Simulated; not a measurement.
# SrGaHRu, r2SCAN: a self-consistent calculation at fixed positions

Program: an electronic-structure code (development build), plane waves with its own PAW datasets. The cell is a known structure type with other elements put in, then strained and with its atoms displaced. It was generated, and needn't be a real material.

## Input

Lengths are in Å, energies in eV and positions fractional. Keys for the starting density, mixing and convergence are left out.

```yaml
crystal:
  lattice:
    - [2.105462, 3.678304, 0.003025]
    - [-2.111988, 3.682072, -0.045388]
    - [0.057827, -0.029215, 4.918798]
  atoms:
    - { symbol: Sr, position: [0.011741, 0.998034, 0.995319] }
    - { symbol: Ga, position: [0.667471, 0.676318, 0.542891] }
    - { symbol: H, position: [0.648407, 0.670645, 0.889094] }
    - { symbol: Ru, position: [0.315117, 0.352674, 0.443965] }
kpoints:
  mp_grid: { grid: [5, 5, 4], shift: [0.5, 0.0, 0.0] }
magnetization:
  spin_polarized: false
scf:
  occupations: { method: fermi_dirac }
  lower_state_search: "off"
hamiltonian:
  pseudopotentials: { kind: paw }
  xc: r2scan
basis:
  ecutwfc: 500
```

## Result

- Free energy: -13251.8030 eV per cell, -3312.9507 eV per atom (its zero depends on the PAW datasets)
- Energy extrapolated to zero smearing: -13251.7426 eV per cell
- Valence electrons: 40
- k-points at the start of the run: 51
- Spin: not polarised

Electrons near each atom are the smooth valence density's integral over a sphere (radii in Å: Sr 1.40, Ga 1.40, H 0.66, Ru 1.40). The spheres may overlap, only waves up to 11 Å⁻¹ are summed, and the values aren't ionic charges.

| Atom | Electrons |
|---|---|
| Sr 1 | 8.03 |
| Ga 2 | 12.40 |
| H 3 | 0.69 |
| Ru 4 | 15.12 |

Long-wave Fourier components of the smooth valence density, as its integral over the cell times exp(-iG·r), in electrons:

| h k l | d, Å | Re | Im |
|---|---|---|---|
| 0 0 1 | 4.918 | -15.4 | -0.78 |
| 1 1 0 | 3.680 | -5.90 | 0.45 |
| 0 1 0 | 3.661 | -6.06 | 0.69 |
| 1 0 0 | 3.656 | -4.31 | -1.49 |
| 0 1 -1 | 2.974 | 18.8 | -0.89 |
| 1 1 -1 | 2.963 | 8.32 | -1.64 |
| 1 0 1 | 2.954 | 6.58 | 0.80 |
| 1 1 1 | 2.930 | 18.7 | -1.09 |
| 1 0 -1 | 2.914 | 17.3 | 0.78 |
| 0 1 1 | 2.901 | 8.21 | 0.71 |
| 0 0 2 | 2.459 | 16.5 | 1.67 |
| 1 2 0 | 2.122 | 16.8 | -1.83 |
| 2 1 0 | 2.119 | 16.7 | -0.07 |
| 1 -1 0 | 2.108 | 16.5 | 1.74 |

This state isn't known to be the ground state.
